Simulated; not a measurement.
# P2B8Os6, a composed functional: a self-consistent calculation at fixed positions

Program: an electronic-structure code (development build), plane waves with its own PAW datasets. The cell is a slab in vacuum. It was generated, and needn't be a real material.

## Input

Lengths are in Å, energies in eV and positions fractional. Keys for the starting density, mixing and convergence are left out.

```yaml
crystal:
  lattice:
    - [2.906435, 0.0, 0.0]
    - [0.046384, -9.66886, 0.0]
    - [0.0, 0.0, 22.35600331]
  atoms:
    - { symbol: P, position: [0.685528, 0.004324, 0.4614707] }
    - { symbol: P, position: [0.683354, 0.499042, 0.46335448] }
    - { symbol: B, position: [0.174354, 0.893197, 0.38066449] }
    - { symbol: B, position: [0.177561, 0.392005, 0.54485077] }
    - { symbol: B, position: [0.179969, 0.113619, 0.54372561] }
    - { symbol: B, position: [0.178913, 0.609062, 0.38021107] }
    - { symbol: B, position: [0.681038, 0.748707, 0.52512455] }
    - { symbol: B, position: [0.683429, 0.250147, 0.39727739] }
    - { symbol: Os, position: [0.172324, 0.751968, 0.45318497] }
    - { symbol: Os, position: [0.16887, 0.251232, 0.47173105] }
    - { symbol: B, position: [0.674274, 0.750993, 0.38093781] }
    - { symbol: B, position: [0.669109, 0.250513, 0.54169362] }
    - { symbol: Os, position: [0.678491, 0.394742, 0.61957537] }
    - { symbol: Os, position: [0.18384, 0.891672, 0.56907607] }
    - { symbol: Os, position: [0.167593, 0.608408, 0.56747438] }
    - { symbol: Os, position: [0.679909, 0.10602, 0.61978893] }
kpoints:
  mp_grid: { grid: [6, 2, 1], shift: [0.0, 0.5, 0.0] }
magnetization:
  spin_polarized: false
scf:
  occupations: { method: fermi_dirac }
  lower_state_search: "off"
hamiltonian:
  pseudopotentials: { kind: paw }
  xc: { exchange: r2scan, correlation: pbesol }
efield:
  axis: 3
  dipole_correction: true
basis:
  ecutwfc: 500
```

## Result

- Free energy: -71222.7868 eV per cell, -4451.4242 eV per atom (its zero depends on the PAW datasets)
- Energy extrapolated to zero smearing: -71222.6251 eV per cell
- Valence electrons: 130
- k-points at the start of the run: 6
- Spin: not polarised

Electrons near each atom are the smooth valence density's integral over a sphere (radii in Å: P 1.39, B 1.15, Os 1.40). The spheres may overlap, only waves up to 11 Å⁻¹ are summed, and the values aren't ionic charges.

| Atom | Electrons |
|---|---|
| P 1 | 4.30 |
| P 2 | 4.30 |
| B 3 | 2.52 |
| B 4 | 3.23 |
| B 5 | 3.20 |
| B 6 | 2.49 |
| B 7 | 3.34 |
| B 8 | 2.36 |
| Os 9 | 15.46 |
| Os 10 | 15.47 |
| B 11 | 2.96 |
| B 12 | 3.38 |
| Os 13 | 14.83 |
| Os 14 | 14.89 |
| Os 15 | 14.97 |
| Os 16 | 14.80 |

Long-wave Fourier components of the smooth valence density, as its integral over the cell times exp(-iG·r), in electrons:

| h k l | d, Å | Re | Im |
|---|---|---|---|
| 0 0 1 | 22.356 | -112 | 20.1 |
| 0 0 2 | 11.178 | 68.5 | -29.8 |
| 0 1 0 | 9.669 | -0.02 | 0.24 |
| 0 1 1 | 8.874 | 10.3 | -2.20 |
| 0 1 -1 | 8.874 | -10.1 | -2.10 |
| 0 0 3 | 7.452 | -19.6 | 24.8 |
| 0 1 2 | 7.313 | -12.8 | 6.22 |
| 0 1 -2 | 7.313 | 12.3 | 5.95 |
| 0 1 3 | 5.902 | 5.42 | -8.29 |
| 0 1 -3 | 5.902 | -4.56 | -7.77 |
| 0 0 4 | 5.589 | -14.6 | -8.79 |
| 0 1 4 | 4.839 | 7.05 | 5.21 |
| 0 1 -4 | 4.839 | -8.10 | 4.42 |
| 0 2 0 | 4.834 | -14.5 | 0.31 |

This state isn't known to be the ground state.
